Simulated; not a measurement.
# Li2B2O4, r2SCAN: a self-consistent calculation at fixed positions

Program: an electronic-structure code (development build), plane waves with its own PAW datasets. The cell matches entry 9009881 of the Crystallography Open Database, at 0.987 times its volume per atom.

## Input

Lengths are in Å, energies in eV and positions fractional. Keys for the starting density, mixing and convergence are left out.

```yaml
crystal:
  lattice:
    - [0.0, 4.178302, 0.0]
    - [4.178302, 0.0, 0.0]
    - [2.089151, 2.089151, -3.241791]
  atoms:
    - { symbol: Li, position: [0.5, 0.5, 0.0] }
    - { symbol: Li, position: [0.25, 0.75, 0.5] }
    - { symbol: B, position: [0.0, 0.0, 0.0] }
    - { symbol: B, position: [0.75, 0.25, 0.5] }
    - { symbol: O, position: [0.375, 0.2824, 0.75] }
    - { symbol: O, position: [0.7176, 0.125, 0.25] }
    - { symbol: O, position: [0.875, 0.9676, 0.75] }
    - { symbol: O, position: [0.0324, 0.625, 0.25] }
kpoints:
  mp_grid: { grid: [5, 5, 6], shift: [0.5, 0.5, 0.5] }
magnetization:
  spin_polarized: false
scf:
  occupations: { method: fermi_dirac }
  lower_state_search: "off"
hamiltonian:
  pseudopotentials: { kind: paw }
  xc: r2scan
basis:
  ecutwfc: 500
```

## Result

- Free energy: -3007.8016 eV per cell, -375.9752 eV per atom (its zero depends on the PAW datasets)
- Energy extrapolated to zero smearing: -3007.8016 eV per cell
- Valence electrons: 36
- k-points at the start of the run: 45
- Spin: not polarised

Electrons near each atom are the smooth valence density's integral over a sphere (radii in Å: Li 1.40, B 1.15, O 0.95). The spheres may overlap, only waves up to 11 Å⁻¹ are summed, and the values aren't ionic charges.

| Atom | Electrons |
|---|---|
| Li 1 | 3.84 |
| Li 2 | 3.84 |
| B 3 | 4.99 |
| B 4 | 4.99 |
| O 5 | 6.03 |
| O 6 | 6.03 |
| O 7 | 6.03 |
| O 8 | 6.03 |

Long-wave Fourier components of the smooth valence density, as its integral over the cell times exp(-iG·r), in electrons:

| h k l | d, Å | Re | Im |
|---|---|---|---|
| 0 1 0 | 3.512 | 3.20 | -3.20 |
| 0 1 1 | 3.512 | 3.20 | 3.20 |
| 1 0 0 | 3.512 | 3.20 | 3.20 |
| 1 0 1 | 3.512 | 3.20 | -3.20 |
| 1 1 0 | 2.184 | 4.33 | 11.7 |
| 1 1 2 | 2.184 | 4.33 | -11.7 |
| 1 -1 1 | 2.184 | 4.33 | 11.7 |
| 1 -1 -1 | 2.184 | 4.33 | -11.7 |
| 0 2 1 | 2.089 | -5.07 | 0.00 |
| 2 0 1 | 2.089 | -5.07 | 0.00 |
| 0 1 2 | 1.920 | -3.41 | 3.41 |
| 0 1 -1 | 1.920 | -3.41 | -3.41 |
| 1 0 2 | 1.920 | -3.41 | -3.41 |
| 1 0 -1 | 1.920 | -3.41 | 3.41 |

This state isn't known to be the ground state.
